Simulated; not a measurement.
# P8Pa6, r2SCAN: a self-consistent calculation at fixed positions

Program: an electronic-structure code (development build), plane waves with its own PAW datasets. The cell matches entry 1539336 of the Crystallography Open Database, at 0.980 times its volume per atom.

## Input

Lengths are in Å, energies in eV and positions fractional. Keys for the starting density, mixing and convergence are left out.

```yaml
crystal:
  lattice:
    - [-4.093761, 4.093761, 4.093761]
    - [4.093761, -4.093761, 4.093761]
    - [4.093761, 4.093761, -4.093761]
  atoms:
    - { symbol: P, position: [0.166, 0.166, 0.166] }
    - { symbol: P, position: [0.834, 0.5, 0.0] }
    - { symbol: P, position: [0.5, 0.0, 0.334] }
    - { symbol: P, position: [0.0, 0.834, 0.5] }
    - { symbol: P, position: [0.334, 0.5, 0.0] }
    - { symbol: P, position: [0.666, 0.666, 0.666] }
    - { symbol: P, position: [0.0, 0.334, 0.5] }
    - { symbol: P, position: [0.5, 0.0, 0.834] }
    - { symbol: Pa, position: [0.25, 0.625, 0.375] }
    - { symbol: Pa, position: [0.375, 0.25, 0.625] }
    - { symbol: Pa, position: [0.75, 0.875, 0.125] }
    - { symbol: Pa, position: [0.125, 0.75, 0.875] }
    - { symbol: Pa, position: [0.625, 0.375, 0.25] }
    - { symbol: Pa, position: [0.875, 0.125, 0.75] }
kpoints:
  mp_grid: { grid: [3, 3, 3], shift: [0.5, 0.5, 0.5] }
magnetization:
  spin_polarized: false
scf:
  occupations: { method: gaussian, width: 0.0659 }
  lower_state_search: "off"
hamiltonian:
  pseudopotentials: { kind: paw }
  xc: r2scan
basis:
  ecutwfc: 500
```

## Result

- Free energy: -88037.6052 eV per cell, -6288.4004 eV per atom (its zero depends on the PAW datasets)
- Energy extrapolated to zero smearing: -88037.5890 eV per cell
- Valence electrons: 118
- k-points at the start of the run: 4
- Spin: not polarised

Electrons near each atom are the smooth valence density's integral over a sphere (radii in Å: P 1.39, Pa 1.40). The spheres may overlap, only waves up to 11 Å⁻¹ are summed, and the values aren't ionic charges.

| Atom | Electrons |
|---|---|
| P 1 | 4.87 |
| P 2 | 4.87 |
| P 3 | 4.87 |
| P 4 | 4.87 |
| P 5 | 4.87 |
| P 6 | 4.87 |
| P 7 | 4.87 |
| P 8 | 4.87 |
| Pa 9 | 9.76 |
| Pa 10 | 9.76 |
| Pa 11 | 9.76 |
| Pa 12 | 9.76 |
| Pa 13 | 9.76 |
| Pa 14 | 9.76 |

Long-wave Fourier components of the smooth valence density, as the integral over the cell of the density times exp(-iG·r), in electrons:

| h k l | d, Å | Re | Im |
|---|---|---|---|
| 2 -1 -1 | 3.342 | -4.37 | 11.8 |
| 0 1 1 | 3.342 | 4.37 | 11.8 |
| 0 1 -2 | 3.342 | 4.37 | 11.8 |
| 0 2 -1 | 3.342 | -4.37 | 11.8 |
| 1 0 1 | 3.342 | 4.37 | 11.8 |
| 1 0 -2 | 3.342 | -4.37 | -11.8 |
| 1 1 0 | 3.342 | 4.37 | 11.8 |
| 1 1 -2 | 3.342 | -4.37 | -11.8 |
| 1 -2 0 | 3.342 | 4.37 | 11.8 |
| 1 -2 1 | 3.342 | -4.37 | -11.8 |
| 2 0 -1 | 3.342 | 4.37 | -11.8 |
| 2 -1 0 | 3.342 | -4.37 | 11.8 |
| 0 0 2 | 2.895 | -5.13 | 0.00 |
| 0 2 0 | 2.895 | -5.13 | 0.00 |

This state isn't known to be the ground state.
